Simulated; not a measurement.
# Ag2AsKO4, RPBE: a self-consistent calculation at fixed positions

Program: an electronic-structure code (development build), plane waves with its own PAW datasets. The cell is a slab in vacuum. It was generated, and needn't be a real material.

## Input

Lengths are in Å, energies in eV and positions fractional. Keys for the starting density, mixing and convergence are left out.

```yaml
crystal:
  lattice:
    - [5.490494, 0.0, 0.0]
    - [-2.629182, 4.885774, 0.0]
    - [0.0, 0.0, 14.888895]
  atoms:
    - { symbol: Ag, position: [0.149764, 0.911232, 0.265067] }
    - { symbol: Ag, position: [0.437486, 0.60693, 0.11505] }
    - { symbol: As, position: [0.071399, 0.945295, 0.039076] }
    - { symbol: K, position: [0.797225, 0.256454, 0.19691] }
    - { symbol: O, position: [0.701014, 0.714717, 0.250854] }
    - { symbol: O, position: [0.248279, 0.148688, 0.131496] }
    - { symbol: O, position: [0.036981, 0.624514, 0.051603] }
    - { symbol: O, position: [0.753232, 0.926996, 0.030784] }
kpoints:
  mp_grid: { grid: [4, 4, 1], shift: [0.0, 0.5, 0.0] }
magnetization:
  spin_polarized: false
scf:
  occupations: { method: fermi_dirac }
  lower_state_search: "off"
hamiltonian:
  pseudopotentials: { kind: paw }
  xc: rpbe
basis:
  ecutwfc: 420
```

## Result

- Free energy: -23872.2216 eV per cell, -2984.0277 eV per atom (its zero depends on the PAW datasets)
- Energy extrapolated to zero smearing: -23872.1668 eV per cell
- Valence electrons: 86
- k-points at the start of the run: 8
- Spin: not polarised

Electrons near each atom are the smooth valence density's integral over a sphere (radii in Å: Ag 1.40, As 1.40, K 1.40, O 0.95). The spheres may overlap, only waves up to 11 Å⁻¹ are summed, and the values aren't ionic charges.

| Atom | Electrons |
|---|---|
| Ag 1 | 17.88 |
| Ag 2 | 17.89 |
| As 3 | 15.66 |
| K 4 | 7.85 |
| O 5 | 5.40 |
| O 6 | 5.68 |
| O 7 | 5.65 |
| O 8 | 5.67 |

Long-wave Fourier components of the smooth valence density, as its integral over the cell times exp(-iG·r), in electrons:

| h k l | d, Å | Re | Im |
|---|---|---|---|
| 0 0 1 | 14.889 | 44.8 | -55.9 |
| 0 0 2 | 7.444 | -5.50 | -36.9 |
| 0 0 3 | 4.963 | 2.23 | -7.71 |
| 0 1 0 | 4.886 | 15.4 | 23.0 |
| 1 0 0 | 4.835 | 11.5 | -13.6 |
| 1 -1 0 | 4.738 | 18.6 | -9.58 |
| 0 1 1 | 4.642 | 17.1 | 2.73 |
| 0 1 -1 | 4.642 | -9.49 | 19.7 |
| 1 0 1 | 4.598 | -5.24 | -10.0 |
| 1 0 -1 | 4.598 | 14.5 | -1.64 |
| 1 -1 1 | 4.515 | 3.72 | -5.94 |
| 1 -1 -1 | 4.515 | 21.2 | 13.6 |
| 0 1 2 | 4.085 | 2.58 | 8.33 |
| 0 1 -2 | 4.085 | -6.37 | -4.46 |

This state isn't known to be the ground state.
